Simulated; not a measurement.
# Si2Ru3La, HSE06: a self-consistent calculation at fixed positions

Program: an electronic-structure code (development build), plane waves with its own PAW datasets. The cell is a known structure type with other elements put in, at an estimated volume. It was generated, and needn't be a real material.

## Input

Lengths are in Å, energies in eV and positions fractional. Keys for the starting density, mixing and convergence are left out.

```yaml
crystal:
  lattice:
    - [3.00019759, 5.19649275, 0.0]
    - [-3.00019759, 5.19649275, 0.0]
    - [0.0, 0.0, 3.21805293]
  atoms:
    - { symbol: Si, position: [0.3333, 0.3334, 0.0] }
    - { symbol: Si, position: [0.6666, 0.6667, 0.0] }
    - { symbol: Ru, position: [0.5, 0.5, 0.5], spin: 2.0 }
    - { symbol: Ru, position: [0.5, 0.0, 0.5], spin: 2.0 }
    - { symbol: Ru, position: [0.0, 0.5, 0.5], spin: 2.0 }
    - { symbol: La, position: [0.0, 0.0, 0.0] }
kpoints:
  mp_grid: { grid: [2, 2, 3], shift: [0, 0, 0] }
magnetization:
  spin_polarized: true
scf:
  occupations: { method: fermi_dirac }
hamiltonian:
  pseudopotentials: { kind: paw }
  xc: hse06
basis:
  ecutwfc: 420
```

## Result

The hybrid ran on the mesh above. Its free energy and density were then corrected to a 4×4×6 mesh, by adding the change that a PBE run showed between the two meshes.

- Free energy: -25173.2277 eV per cell, -4195.5379 eV per atom (its zero depends on the PAW datasets)
- Valence electrons: 67
- k-points at the start of the run: 6
- Spin: collinear, with every site's spin moment under 0.01 μB

Electrons near each atom are the smooth valence density's integral over a sphere (radii in Å: Si 1.40, Ru 1.40, La 1.40). The spheres may overlap, only waves up to 11 Å⁻¹ are summed, and the values aren't ionic charges.

| Atom | Electrons |
|---|---|
| Si 1 | 4.23 |
| Si 2 | 4.23 |
| Ru 3 | 15.46 |
| Ru 4 | 15.46 |
| Ru 5 | 15.46 |
| La 6 | 8.15 |

Long-wave Fourier components of the smooth valence density, as its integral over the cell times exp(-iG·r), in electrons:

| h k l | d, Å | Re | Im |
|---|---|---|---|
| 0 1 0 | 5.197 | -8.55 | 0.00 |
| 1 0 0 | 5.197 | -8.55 | 0.00 |
| 1 1 0 | 5.197 | -8.55 | 0.00 |
| 0 0 1 | 3.218 | -23.9 | 0.00 |
| 1 -1 0 | 3.000 | -3.84 | 0.00 |
| 1 2 0 | 3.000 | -3.84 | 0.00 |
| 2 1 0 | 3.000 | -3.84 | 0.00 |
| 0 1 1 | 2.736 | 11.4 | 0.00 |
| 0 1 -1 | 2.736 | 11.4 | 0.00 |
| 1 0 1 | 2.736 | 11.4 | 0.00 |
| 1 0 -1 | 2.736 | 11.4 | 0.00 |
| 1 1 1 | 2.736 | 11.4 | 0.00 |
| 1 1 -1 | 2.736 | 11.4 | 0.00 |
| 0 2 0 | 2.598 | 27.2 | 0.00 |

This state isn't known to be the ground state.
